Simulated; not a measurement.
# IrI5Ba2Sr, PBE +U: a self-consistent calculation at fixed positions

Program: an electronic-structure code (development build), plane waves with its own PAW datasets. The cell is a crystal's, with a point defect. It was generated, and needn't be a real material.

## Input

Lengths are in Å, energies in eV and positions fractional. Keys for the starting density, mixing and convergence are left out.

```yaml
crystal:
  lattice:
    - [8.352028, -0.018477, -0.000259]
    - [4.099191, 7.045153, -0.071102]
    - [4.109749, 2.252406, 6.577295]
  atoms:
    - { symbol: Ir, position: [0.4938, 0.491005, 0.508413] }
    - { symbol: I, position: [0.747279, 0.71984, 0.260713] }
    - { symbol: I, position: [0.270248, 0.715372, 0.737413] }
    - { symbol: I, position: [0.26902, 0.277379, 0.714052] }
    - { symbol: I, position: [0.289342, 0.730151, 0.268674] }
    - { symbol: I, position: [0.740977, 0.270256, 0.293279] }
    - { symbol: Ba, position: [0.226626, 0.270694, 0.259568] }
    - { symbol: Ba, position: [0.734928, 0.757508, 0.747079] }
    - { symbol: Sr, position: [3.0e-06, 0.011607, 0.999156] }
kpoints:
  mp_grid: { grid: [3, 3, 3], shift: [0.5, 0.0, 0.5] }
magnetization:
  spin_polarized: false
scf:
  occupations: { method: fermi_dirac }
  lower_state_search: "off"
hamiltonian:
  pseudopotentials: { kind: paw }
  xc: pbe
  hubbard: { projectors: atomic, sites: [{ species: Ir, l: d, u_eff: 1.2 }] }
basis:
  ecutwfc: 420
```

## Result

- Free energy: -64948.4929 eV per cell, -7216.4992 eV per atom (its zero depends on the PAW datasets)
- Energy extrapolated to zero smearing: -64948.3928 eV per cell
- Valence electrons: 132
- k-points at the start of the run: 14
- Spin: not polarised

Electrons near each atom are the smooth valence density's integral over a sphere (radii in Å: Ir 1.40, I 1.40, Ba 1.40, Sr 1.40). The spheres may overlap, only waves up to 11 Å⁻¹ are summed, and the values aren't ionic charges.

| Atom | Electrons |
|---|---|
| Ir 1 | 16.23 |
| I 2 | 15.12 |
| I 3 | 15.18 |
| I 4 | 15.18 |
| I 5 | 15.17 |
| I 6 | 15.22 |
| Ba 7 | 7.26 |
| Ba 8 | 7.26 |
| Sr 9 | 8.05 |

Eigenvalues of the Hubbard occupation matrices (for one spin):

- Ir 1 5d: 0.76 0.87 0.94 0.94 0.95

Long-wave Fourier components of the smooth valence density, as its integral over the cell times exp(-iG·r), in electrons:

| h k l | d, Å | Re | Im |
|---|---|---|---|
| 1 0 0 | 6.776 | -15.2 | -15.0 |
| 0 1 0 | 6.694 | -20.2 | 13.3 |
| 1 1 1 | 6.683 | -20.5 | -15.2 |
| 0 0 1 | 6.600 | -19.0 | -13.9 |
| 1 0 1 | 5.856 | 52.7 | 0.46 |
| 1 1 0 | 5.842 | 23.8 | 0.07 |
| 0 1 1 | 5.681 | 24.9 | 5.11 |
| 2 1 1 | 4.176 | 18.0 | 5.17 |
| 1 -1 0 | 4.120 | 18.0 | 7.36 |
| 0 1 -1 | 4.097 | 17.8 | 2.58 |
| 1 2 1 | 4.074 | -5.52 | -2.04 |
| 1 0 -1 | 4.072 | -7.07 | 2.72 |
| 1 1 2 | 4.036 | 19.5 | 10.7 |
| 2 0 1 | 3.559 | 0.64 | 9.19 |

This state isn't known to be the ground state.
